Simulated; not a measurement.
# LaAs, r2SCAN: a self-consistent calculation at fixed positions

Program: an electronic-structure code (development build), plane waves with its own PAW datasets. The cell is a crystal's, with a point defect. It was generated, and needn't be a real material.

## Input

Lengths are in Å, energies in eV and positions fractional. Keys for the starting density, mixing and convergence are left out.

```yaml
crystal:
  lattice:
    - [3.471485, 0.022319, 0.008672]
    - [0.022319, 3.487847, -0.006179]
    - [0.009122, -0.0065, 3.696485]
  atoms:
    - { symbol: La, position: [0.510975, 0.470335, 0.566741] }
    - { symbol: As, position: [0.01518, 0.018211, 0.004424] }
kpoints:
  mp_grid: { grid: [5, 5, 5], shift: [0.5, 0.0, 0.5] }
magnetization:
  spin_polarized: false
scf:
  occupations: { method: methfessel_paxton, width: 0.0414 }
  lower_state_search: "off"
hamiltonian:
  pseudopotentials: { kind: paw }
  xc: r2scan
basis:
  ecutwfc: 500
```

## Result

- Free energy: -11131.5943 eV per cell, -5565.7972 eV per atom (its zero depends on the PAW datasets)
- Energy extrapolated to zero smearing: -11131.5943 eV per cell
- Valence electrons: 26
- k-points at the start of the run: 63
- Spin: not polarised

Electrons near each atom are the smooth valence density's integral over a sphere (radii in Å: La 1.40, As 1.40). The spheres may overlap, only waves up to 11 Å⁻¹ are summed, and the values aren't ionic charges.

| Atom | Electrons |
|---|---|
| La 1 | 8.36 |
| As 2 | 14.40 |

Long-wave Fourier components of the smooth valence density, as its integral over the cell times exp(-iG·r), in electrons:

| h k l | d, Å | Re | Im |
|---|---|---|---|
| 0 0 1 | 3.696 | 6.57 | 1.94 |
| 0 1 0 | 3.488 | 6.16 | -2.25 |
| 1 0 0 | 3.471 | 6.12 | -0.72 |
| 0 1 -1 | 2.541 | 11.3 | 0.85 |
| 1 0 1 | 2.537 | 11.4 | -2.44 |
| 0 1 1 | 2.532 | 11.6 | -1.93 |
| 1 0 -1 | 2.524 | 11.5 | 0.36 |
| 1 1 0 | 2.476 | 11.3 | -1.51 |
| 1 -1 0 | 2.445 | 11.2 | -0.49 |
| 1 1 1 | 2.058 | 5.51 | -1.24 |
| 1 1 -1 | 2.056 | 5.70 | -2.16 |
| 1 -1 1 | 2.045 | 5.93 | 0.95 |
| 1 -1 -1 | 2.033 | 5.61 | 0.09 |
| 0 0 2 | 1.848 | 7.07 | -1.01 |

This state isn't known to be the ground state.
